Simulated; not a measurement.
# Ta2O8Y2, r2SCAN: a self-consistent calculation at fixed positions

Program: an electronic-structure code (development build), plane waves with its own PAW datasets. The cell is a known structure type with other elements put in, then strained and with its atoms displaced. It was generated, and needn't be a real material.

## Input

Lengths are in Å, energies in eV and positions fractional. Keys for the starting density, mixing and convergence are left out.

```yaml
crystal:
  lattice:
    - [5.433137, 0.004264, 0.007864]
    - [0.004384, 5.583938, 0.001308]
    - [-0.603195, 0.00074, 5.197561]
  atoms:
    - { symbol: Ta, position: [0.232293, 0.317375, 0.977769] }
    - { symbol: Ta, position: [0.750903, 0.713234, 0.992074] }
    - { symbol: O, position: [0.502048, 0.440596, 0.27179] }
    - { symbol: O, position: [0.990701, 0.450556, 0.721162] }
    - { symbol: O, position: [0.479124, 0.573771, 0.715784] }
    - { symbol: O, position: [0.985391, 0.565988, 0.287013] }
    - { symbol: O, position: [0.09624, 0.075756, 0.257539] }
    - { symbol: O, position: [0.370881, 0.102978, 0.745712] }
    - { symbol: O, position: [0.880154, 0.924132, 0.752249] }
    - { symbol: O, position: [0.629221, 0.902561, 0.261262] }
    - { symbol: "Y", position: [0.248758, 0.773016, 0.506099] }
    - { symbol: "Y", position: [0.777288, 0.226604, 0.504238] }
kpoints:
  mp_grid: { grid: [4, 3, 4], shift: [0.0, 0.5, 0.5] }
magnetization:
  spin_polarized: false
scf:
  occupations: { method: fermi_dirac }
  lower_state_search: "off"
hamiltonian:
  pseudopotentials: { kind: paw }
  xc: r2scan
basis:
  ecutwfc: 500
```

## Result

- Free energy: -32172.0916 eV per cell, -2681.0076 eV per atom (its zero depends on the PAW datasets)
- Energy extrapolated to zero smearing: -32172.0916 eV per cell
- Valence electrons: 96
- k-points at the start of the run: 24
- Spin: not polarised

Electrons near each atom are the smooth valence density's integral over a sphere (radii in Å: Ta 1.40, O 0.95, Y 1.40). The spheres may overlap, only waves up to 11 Å⁻¹ are summed, and the values aren't ionic charges.

| Atom | Electrons |
|---|---|
| Ta 1 | 11.29 |
| Ta 2 | 11.37 |
| O 3 | 5.70 |
| O 4 | 5.88 |
| O 5 | 5.81 |
| O 6 | 5.76 |
| O 7 | 5.67 |
| O 8 | 5.72 |
| O 9 | 5.78 |
| O 10 | 5.72 |
| Y 11 | 9.30 |
| Y 12 | 9.18 |

Long-wave Fourier components of the smooth valence density, as the integral over the cell of the density times exp(-iG·r), in electrons:

| h k l | d, Å | Re | Im |
|---|---|---|---|
| 0 1 0 | 5.584 | -5.54 | 1.48 |
| 1 0 0 | 5.398 | 3.59 | 0.75 |
| 0 0 1 | 5.198 | -1.88 | 2.16 |
| 1 0 -1 | 3.977 | -3.16 | 0.43 |
| 1 1 0 | 3.884 | -8.32 | -0.01 |
| 1 -1 0 | 3.878 | 10.3 | 3.75 |
| 0 1 1 | 3.806 | -2.54 | -0.44 |
| 0 1 -1 | 3.804 | -5.16 | 0.69 |
| 1 0 1 | 3.548 | 2.20 | 0.06 |
| 1 1 -1 | 3.241 | -23.2 | 3.33 |
| 1 -1 -1 | 3.238 | 24.7 | 0.95 |
| 1 1 1 | 2.997 | -22.8 | 0.19 |
| 1 -1 1 | 2.993 | 21.3 | 0.53 |
| 0 2 0 | 2.792 | 1.37 | 0.49 |

This state isn't known to be the ground state.
